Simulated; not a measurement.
# Ag2F6K2, r2SCAN: a self-consistent calculation at fixed positions

Program: an electronic-structure code (development build), plane waves with its own PAW datasets. The cell is a known structure type with other elements put in, at an estimated volume. It was generated, and needn't be a real material.

## Input

Lengths are in Å, energies in eV and positions fractional. Keys for the starting density, mixing and convergence are left out.

```yaml
crystal:
  lattice:
    - [-3.09656, 3.09656, 4.125488]
    - [3.09656, -3.09656, 4.125488]
    - [3.09656, 3.09656, -4.125488]
  atoms:
    - { symbol: Ag, position: [0.5, 0.0, 0.5] }
    - { symbol: Ag, position: [0.0, 0.5, 0.5] }
    - { symbol: F, position: [0.75, 0.25, 0.5] }
    - { symbol: F, position: [0.25, 0.75, 0.5] }
    - { symbol: K, position: [0.25, 0.25, 0.0] }
    - { symbol: K, position: [0.75, 0.75, 0.0] }
    - { symbol: F, position: [0.73, 0.23, 0.96] }
    - { symbol: F, position: [0.23, 0.27, 0.5] }
    - { symbol: F, position: [0.27, 0.77, 0.04] }
    - { symbol: F, position: [0.77, 0.73, 0.5] }
kpoints:
  mp_grid: { grid: [4, 4, 4], shift: [0.0, 0.0, 0.0] }
magnetization:
  spin_polarized: false
scf:
  occupations: { method: methfessel_paxton, width: 0.014 }
  lower_state_search: "off"
hamiltonian:
  pseudopotentials: { kind: paw }
  xc: r2scan
basis:
  ecutwfc: 500
```

## Result

- Free energy: -23154.1611 eV per cell, -2315.4161 eV per atom (its zero depends on the PAW datasets)
- Energy extrapolated to zero smearing: -23154.1609 eV per cell
- Valence electrons: 98
- k-points at the start of the run: 13
- Spin: not polarised

Electrons near each atom are the smooth valence density's integral over a sphere (radii in Å: Ag 1.40, F 0.96, K 1.40). The spheres may overlap, only waves up to 11 Å⁻¹ are summed, and the values aren't ionic charges.

| Atom | Electrons |
|---|---|
| Ag 1 | 18.24 |
| Ag 2 | 18.24 |
| F 3 | 6.73 |
| F 4 | 6.73 |
| K 5 | 7.79 |
| K 6 | 7.79 |
| F 7 | 6.72 |
| F 8 | 6.72 |
| F 9 | 6.72 |
| F 10 | 6.72 |

Long-wave Fourier components of the smooth valence density, as the integral over the cell of the density times exp(-iG·r), in electrons:

| h k l | d, Å | Re | Im |
|---|---|---|---|
| 0 0 1 | 4.379 | -30.6 | 0.00 |
| 1 -1 0 | 4.379 | -30.6 | 0.00 |
| 1 1 -1 | 4.125 | 29.8 | 0.00 |
| 1 -1 1 | 3.097 | 25.4 | 0.00 |
| 1 -1 -1 | 3.097 | 25.4 | 0.00 |
| 0 2 -1 | 3.003 | -24.6 | 0.00 |
| 1 1 0 | 3.003 | -24.6 | 0.00 |
| 1 1 -2 | 3.003 | -24.6 | 0.00 |
| 2 0 -1 | 3.003 | -24.6 | 0.00 |
| 0 1 1 | 2.626 | 4.93 | 0.00 |
| 0 1 -2 | 2.626 | -4.93 | 0.00 |
| 1 0 1 | 2.626 | -4.93 | 0.00 |
| 1 0 -2 | 2.626 | 4.93 | 0.00 |
| 1 -2 0 | 2.626 | -4.93 | 0.00 |

This state isn't known to be the ground state.
